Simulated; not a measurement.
# Cu2O2, r2SCAN: a self-consistent calculation at fixed positions

Program: an electronic-structure code (development build), plane waves with its own PAW datasets. The cell is a known structure type with other elements put in, at an estimated volume. It was generated, and needn't be a real material.

## Input

Lengths are in Å, energies in eV and positions fractional. Keys for the starting density, mixing and convergence are left out.

```yaml
crystal:
  lattice:
    - [4.24140181, 2.12070091, 2.12070091]
    - [2.12070091, 4.24140181, 2.12070091]
    - [2.12070091, 2.12070091, 4.24140181]
  atoms:
    - { symbol: Cu, position: [0.0, 0.0, 0.0], spin: 1.0 }
    - { symbol: Cu, position: [0.5, 0.5, 0.5], spin: 1.0 }
    - { symbol: O, position: [0.25, 0.25, 0.25] }
    - { symbol: O, position: [0.75, 0.75, 0.75] }
kpoints:
  mp_grid: { grid: [7, 7, 7], shift: [0.0, 0.0, 0.0] }
magnetization:
  spin_polarized: true
scf:
  occupations: { method: fermi_dirac, width: 0.0292 }
  lower_state_search: "off"
hamiltonian:
  pseudopotentials: { kind: paw }
  xc: r2scan
basis:
  ecutwfc: 500
```

## Result

- Free energy: -14396.7745 eV per cell, -3599.1936 eV per atom (its zero depends on the PAW datasets)
- Energy extrapolated to zero smearing: -14396.7729 eV per cell
- Valence electrons: 50
- k-points at the start of the run: 44
- Spin: collinear
- Total spin moment of the cell: about -2.0 μB

Electrons near each atom are the smooth valence density's integral over a sphere (radii in Å: Cu 1.40, O 0.95). The spheres may overlap, only waves up to 11 Å⁻¹ are summed, and the values aren't ionic charges. The spin moments are the program's own, from other spheres that don't overlap.

| Atom | Electrons | Spin moment, μB |
|---|---|---|
| Cu 1 | 18.56 | -0.65 |
| Cu 2 | 18.56 | -0.65 |
| O 3 | 5.66 | -0.37 |
| O 4 | 5.66 | -0.37 |

Long-wave Fourier components of the smooth valence density, as its integral over the cell times exp(-iG·r), in electrons:

| h k l | d, Å | Re | Im |
|---|---|---|---|
| 2 2 2 | 2.449 | 18.5 | 0.00 |
| 0 1 1 | 2.449 | 18.5 | 0.00 |
| 1 0 1 | 2.449 | 18.5 | 0.00 |
| 1 1 0 | 2.449 | 18.5 | 0.00 |
| 1 1 2 | 2.121 | 30.4 | 0.00 |
| 1 2 1 | 2.121 | 30.4 | 0.00 |
| 2 1 1 | 2.121 | 30.4 | 0.00 |
| 2 3 3 | 1.500 | 20.9 | 0.00 |
| 3 3 2 | 1.500 | 20.9 | 0.00 |
| 3 2 3 | 1.500 | 20.9 | 0.00 |
| 0 1 -1 | 1.500 | 20.9 | 0.00 |
| 1 0 -1 | 1.500 | 20.9 | 0.00 |
| 1 -1 0 | 1.500 | 20.9 | 0.00 |
| 3 4 3 | 1.279 | 11.6 | 0.00 |

This state isn't known to be the ground state.
